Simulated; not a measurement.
# P8Pb16, a composed functional: a self-consistent calculation at fixed positions

Program: an electronic-structure code (development build), plane waves with its own PAW datasets. The cell is disordered. It was generated, and needn't be a real material.

## Input

Lengths are in Å, energies in eV and positions fractional. Keys for the starting density, mixing and convergence are left out.

```yaml
crystal:
  lattice:
    - [7.739889, -0.285131, 0.18352]
    - [-0.447542, 9.069078, -0.813299]
    - [-1.195252, -0.892625, 8.721589]
  atoms:
    - { symbol: P, position: [0.344406, 0.523001, 0.266171] }
    - { symbol: P, position: [0.404213, 0.514837, 0.627889] }
    - { symbol: P, position: [0.642064, 0.345761, 0.684569] }
    - { symbol: P, position: [0.298967, 0.495181, 0.967059] }
    - { symbol: P, position: [0.55807, 0.748167, 0.219179] }
    - { symbol: P, position: [0.282162, 0.821159, 0.342235] }
    - { symbol: P, position: [0.516265, 0.116914, 0.772023] }
    - { symbol: P, position: [0.713382, 0.010438, 0.18985] }
    - { symbol: Pb, position: [0.969969, 0.243811, 0.983422] }
    - { symbol: Pb, position: [0.689193, 0.37806, 0.178893] }
    - { symbol: Pb, position: [0.351852, 0.160972, 0.037142] }
    - { symbol: Pb, position: [0.733134, 0.914245, 0.874994] }
    - { symbol: Pb, position: [0.607512, 0.994613, 0.478512] }
    - { symbol: Pb, position: [0.429643, 0.266127, 0.392285] }
    - { symbol: Pb, position: [0.877594, 0.26522, 0.465291] }
    - { symbol: Pb, position: [0.080131, 0.969339, 0.762312] }
    - { symbol: Pb, position: [0.161109, 0.781485, 0.018543] }
    - { symbol: Pb, position: [0.935585, 0.831199, 0.416949] }
    - { symbol: Pb, position: [0.385901, 0.813133, 0.660207] }
    - { symbol: Pb, position: [0.647857, 0.594042, 0.932827] }
    - { symbol: Pb, position: [0.977812, 0.501555, 0.782802] }
    - { symbol: Pb, position: [0.084779, 0.067065, 0.243456] }
    - { symbol: Pb, position: [0.222566, 0.25993, 0.678799] }
    - { symbol: Pb, position: [0.724068, 0.5719, 0.512487] }
kpoints:
  mp_grid: { grid: [3, 2, 2], shift: [0.5, 0.0, 0.0] }
magnetization:
  spin_polarized: false
scf:
  occupations: { method: fermi_dirac, width: 0.0337 }
  lower_state_search: "off"
hamiltonian:
  pseudopotentials: { kind: paw }
  xc: { exchange: r2scan, correlation: pbe }
basis:
  ecutwfc: 500
```

## Result

- Free energy: -196767.2550 eV per cell, -8198.6356 eV per atom (its zero depends on the PAW datasets)
- Energy extrapolated to zero smearing: -196767.2395 eV per cell
- Valence electrons: 264
- k-points at the start of the run: 8
- Spin: not polarised

Electrons near each atom are the smooth valence density's integral over a sphere (radii in Å: P 1.39, Pb 1.40). The spheres may overlap, only waves up to 11 Å⁻¹ are summed, and the values aren't ionic charges.

| Atom | Electrons |
|---|---|
| P 1 | 4.17 |
| P 2 | 4.46 |
| P 3 | 4.51 |
| P 4 | 4.32 |
| P 5 | 4.28 |
| P 6 | 4.35 |
| P 7 | 4.50 |
| P 8 | 4.36 |
| Pb 9 | 12.02 |
| Pb 10 | 12.03 |
| Pb 11 | 12.06 |
| Pb 12 | 12.06 |
| Pb 13 | 12.10 |
| Pb 14 | 12.11 |
| Pb 15 | 12.08 |
| Pb 16 | 12.14 |
| Pb 17 | 11.99 |
| Pb 18 | 12.01 |
| Pb 19 | 12.07 |
| Pb 20 | 12.02 |
| Pb 21 | 12.10 |
| Pb 22 | 12.10 |
| Pb 23 | 12.08 |
| Pb 24 | 12.06 |

Long-wave Fourier components of the smooth valence density, as its integral over the cell times exp(-iG·r), in electrons:

| h k l | d, Å | Re | Im |
|---|---|---|---|
| 0 1 0 | 8.911 | 15.4 | -15.8 |
| 0 0 1 | 8.631 | -3.35 | 12.5 |
| 1 0 0 | 7.655 | 2.14 | 8.20 |
| 0 1 -1 | 6.901 | 9.76 | 8.37 |
| 1 -1 0 | 6.150 | 18.0 | -15.5 |
| 1 0 -1 | 6.125 | 4.01 | -19.8 |
| 0 1 1 | 5.676 | -14.9 | -5.00 |
| 1 1 0 | 5.515 | 5.55 | -20.9 |
| 1 0 1 | 5.399 | 18.8 | -5.06 |
| 1 1 -1 | 5.167 | -3.77 | 16.1 |
| 1 -1 1 | 5.085 | -8.59 | -4.87 |
| 1 -1 -1 | 4.935 | 15.9 | 6.43 |
| 0 2 0 | 4.455 | -7.94 | 14.0 |
| 0 0 2 | 4.316 | 13.4 | 13.5 |

This state isn't known to be the ground state.
